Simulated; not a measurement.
# O8W2Co2, r2SCAN: a self-consistent calculation at fixed positions

Program: an electronic-structure code (development build), plane waves with its own PAW datasets. The cell is strained, with displaced atoms. It was generated, and needn't be a real material.

## Input

Lengths are in Å, energies in eV and positions fractional. Keys for the starting density, mixing and convergence are left out.

```yaml
crystal:
  lattice:
    - [4.658668, 0.00462, -0.010131]
    - [0.005627, 5.615609, -0.032778]
    - [-0.010742, -0.028537, 4.935635]
  atoms:
    - { symbol: O, position: [0.245814, 0.376328, 0.38867] }
    - { symbol: O, position: [0.746228, 0.382399, 0.108975] }
    - { symbol: O, position: [0.756272, 0.622478, 0.599434] }
    - { symbol: O, position: [0.239998, 0.619796, 0.891368] }
    - { symbol: W, position: [0.009065, 0.171551, 0.253828] }
    - { symbol: W, position: [0.995864, 0.820497, 0.752742] }
    - { symbol: O, position: [0.223094, 0.108789, 0.935652] }
    - { symbol: O, position: [0.791217, 0.119911, 0.562544] }
    - { symbol: O, position: [0.790507, 0.892601, 0.056757] }
    - { symbol: O, position: [0.207699, 0.884307, 0.435138] }
    - { symbol: Co, position: [0.493232, 0.679822, 0.237685] }
    - { symbol: Co, position: [0.488088, 0.33451, 0.757061] }
kpoints:
  mp_grid: { grid: [4, 3, 4], shift: [0.0, 0.5, 0.5] }
magnetization:
  spin_polarized: false
scf:
  occupations: { method: fermi_dirac, width: 0.1187 }
  lower_state_search: "off"
hamiltonian:
  pseudopotentials: { kind: paw }
  xc: r2scan
basis:
  ecutwfc: 500
```

## Result

- Free energy: -35605.6569 eV per cell, -2967.1381 eV per atom (its zero depends on the PAW datasets)
- Energy extrapolated to zero smearing: -35605.4903 eV per cell
- Valence electrons: 110
- k-points at the start of the run: 24
- Spin: not polarised

Electrons near each atom are the smooth valence density's integral over a sphere (radii in Å: O 0.95, W 1.40, Co 1.39). The spheres may overlap, only waves up to 11 Å⁻¹ are summed, and the values aren't ionic charges.

| Atom | Electrons |
|---|---|
| O 1 | 5.86 |
| O 2 | 5.75 |
| O 3 | 5.83 |
| O 4 | 5.86 |
| W 5 | 13.88 |
| W 6 | 14.11 |
| O 7 | 5.84 |
| O 8 | 5.84 |
| O 9 | 5.89 |
| O 10 | 5.86 |
| Co 11 | 16.44 |
| Co 12 | 16.46 |

Long-wave Fourier components of the smooth valence density, as the integral over the cell of the density times exp(-iG·r), in electrons:

| h k l | d, Å | Re | Im |
|---|---|---|---|
| 0 1 0 | 5.615 | -3.46 | 0.74 |
| 0 0 1 | 4.935 | 1.68 | -0.14 |
| 1 0 0 | 4.659 | -3.38 | -2.07 |
| 0 1 -1 | 3.729 | -5.37 | 1.93 |
| 0 1 1 | 3.686 | 4.54 | -0.38 |
| 1 1 0 | 3.589 | 22.4 | 0.59 |
| 1 -1 0 | 3.582 | 23.9 | 0.20 |
| 1 0 -1 | 3.395 | -1.99 | -0.51 |
| 1 0 1 | 3.380 | -2.38 | -0.13 |
| 1 1 -1 | 2.917 | 33.4 | 1.16 |
| 1 -1 1 | 2.905 | 33.7 | 1.37 |
| 1 -1 -1 | 2.893 | -30.8 | -1.42 |
| 1 1 1 | 2.888 | -33.9 | -0.15 |
| 0 2 0 | 2.808 | -18.0 | 0.79 |

This state isn't known to be the ground state. Spin polarisation was switched off, and a magnetic state may lie much lower.
